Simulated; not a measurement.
# Ge2Hf6, r2SCAN: a self-consistent calculation at fixed positions

Program: an electronic-structure code (development build), plane waves with its own PAW datasets. The cell is a known structure type with other elements put in, at an estimated volume. It was generated, and needn't be a real material.

## Input

Lengths are in Å, energies in eV and positions fractional. Keys for the starting density, mixing and convergence are left out.

```yaml
crystal:
  lattice:
    - [5.597814, 0.0, 0.0]
    - [0.0, 5.597814, 0.0]
    - [0.0, 0.0, 5.597814]
  atoms:
    - { symbol: Ge, position: [0.0, 0.0, 0.0] }
    - { symbol: Ge, position: [0.5, 0.5, 0.5] }
    - { symbol: Hf, position: [0.25, 0.0, 0.5] }
    - { symbol: Hf, position: [0.5, 0.75, 0.0] }
    - { symbol: Hf, position: [0.75, 0.0, 0.5] }
    - { symbol: Hf, position: [0.5, 0.25, 0.0] }
    - { symbol: Hf, position: [0.0, 0.5, 0.75] }
    - { symbol: Hf, position: [0.0, 0.5, 0.25] }
kpoints:
  mp_grid: { grid: [3, 3, 3], shift: [0.0, 0.0, 0.0] }
magnetization:
  spin_polarized: false
scf:
  occupations: { method: cold, width: 0.0181 }
  lower_state_search: "off"
hamiltonian:
  pseudopotentials: { kind: paw }
  xc: r2scan
basis:
  ecutwfc: 500
```

## Result

- Free energy: -103005.4579 eV per cell, -12875.6822 eV per atom (its zero depends on the PAW datasets)
- Energy extrapolated to zero smearing: -103005.4571 eV per cell
- Valence electrons: 184
- k-points at the start of the run: 4
- Spin: not polarised

Electrons near each atom are the smooth valence density's integral over a sphere (radii in Å: Ge 1.40, Hf 1.40). The spheres may overlap, only waves up to 11 Å⁻¹ are summed, and the values aren't ionic charges.

| Atom | Electrons |
|---|---|
| Ge 1 | 12.92 |
| Ge 2 | 12.92 |
| Hf 3 | 23.99 |
| Hf 4 | 23.99 |
| Hf 5 | 23.99 |
| Hf 6 | 23.99 |
| Hf 7 | 23.99 |
| Hf 8 | 23.99 |

Long-wave Fourier components of the smooth valence density, as its integral over the cell times exp(-iG·r), in electrons:

| h k l | d, Å | Re | Im |
|---|---|---|---|
| 0 1 1 | 3.958 | -18.3 | 0.00 |
| 0 1 -1 | 3.958 | -18.3 | 0.00 |
| 1 0 1 | 3.958 | -18.3 | 0.00 |
| 1 0 -1 | 3.958 | -18.3 | 0.00 |
| 1 1 0 | 3.958 | -18.3 | 0.00 |
| 1 -1 0 | 3.958 | -18.3 | 0.00 |
| 0 0 2 | 2.799 | 52.0 | 0.00 |
| 0 2 0 | 2.799 | 52.0 | 0.00 |
| 2 0 0 | 2.799 | 52.0 | 0.00 |
| 0 1 2 | 2.503 | 60.4 | 0.00 |
| 0 1 -2 | 2.503 | 60.4 | 0.00 |
| 0 2 1 | 2.503 | -60.4 | 0.00 |
| 0 2 -1 | 2.503 | -60.4 | 0.00 |
| 1 0 2 | 2.503 | -60.4 | 0.00 |

This state isn't known to be the ground state.
